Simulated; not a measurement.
# ZnRh, a composed functional: a self-consistent calculation at fixed positions

Program: an electronic-structure code (development build), plane waves with its own PAW datasets. The cell is a known structure type with other elements put in, at an estimated volume. It was generated, and needn't be a real material.

## Input

Lengths are in Å, energies in eV and positions fractional. Keys for the starting density, mixing and convergence are left out.

```yaml
crystal:
  lattice:
    - [2.998119, 0.0, 0.0]
    - [0.0, 2.998119, 0.0]
    - [0.0, 0.0, 2.998119]
  atoms:
    - { symbol: Zn, position: [0.5, 0.5, 0.5] }
    - { symbol: Rh, position: [0.0, 0.0, 0.0] }
kpoints:
  mp_grid: { grid: [4, 4, 4], shift: [0, 0, 0] }
magnetization:
  spin_polarized: false
scf:
  occupations: { method: fermi_dirac, width: 0.0274 }
hamiltonian:
  pseudopotentials: { kind: paw }
  xc: { preset: r2scan0, exx: 0.152 }
basis:
  ecutwfc: 500
```

## Result

The hybrid ran on the mesh above. Its free energy and density were then corrected to a 6×6×6 mesh, by adding the change that an r2SCAN run showed between the two meshes.

- Free energy: -9740.0539 eV per cell, -4870.0269 eV per atom (its zero depends on the PAW datasets)
- Valence electrons: 29
- k-points at the start of the run: 10
- Spin: not polarised

Electrons near each atom are the smooth valence density's integral over a sphere (radii in Å: Zn 1.40, Rh 1.40). The spheres may overlap, only waves up to 11 Å⁻¹ are summed, and the values aren't ionic charges.

| Atom | Electrons |
|---|---|
| Zn 1 | 11.66 |
| Rh 2 | 16.45 |

Long-wave Fourier components of the smooth valence density, as its integral over the cell times exp(-iG·r), in electrons:

| h k l | d, Å | Re | Im |
|---|---|---|---|
| 0 0 1 | 2.998 | 2.29 | 0.00 |
| 0 1 0 | 2.998 | 2.29 | 0.00 |
| 1 0 0 | 2.998 | 2.29 | 0.00 |
| 0 1 1 | 2.120 | 14.0 | 0.00 |
| 0 1 -1 | 2.120 | 14.0 | 0.00 |
| 1 0 1 | 2.120 | 14.0 | 0.00 |
| 1 0 -1 | 2.120 | 14.0 | 0.00 |
| 1 1 0 | 2.120 | 14.0 | 0.00 |
| 1 -1 0 | 2.120 | 14.0 | 0.00 |
| 1 1 1 | 1.731 | -0.46 | 0.00 |
| 1 1 -1 | 1.731 | -0.46 | 0.00 |
| 1 -1 1 | 1.731 | -0.46 | 0.00 |
| 1 -1 -1 | 1.731 | -0.46 | 0.00 |
| 0 0 2 | 1.499 | 8.64 | 0.00 |

This state isn't known to be the ground state.
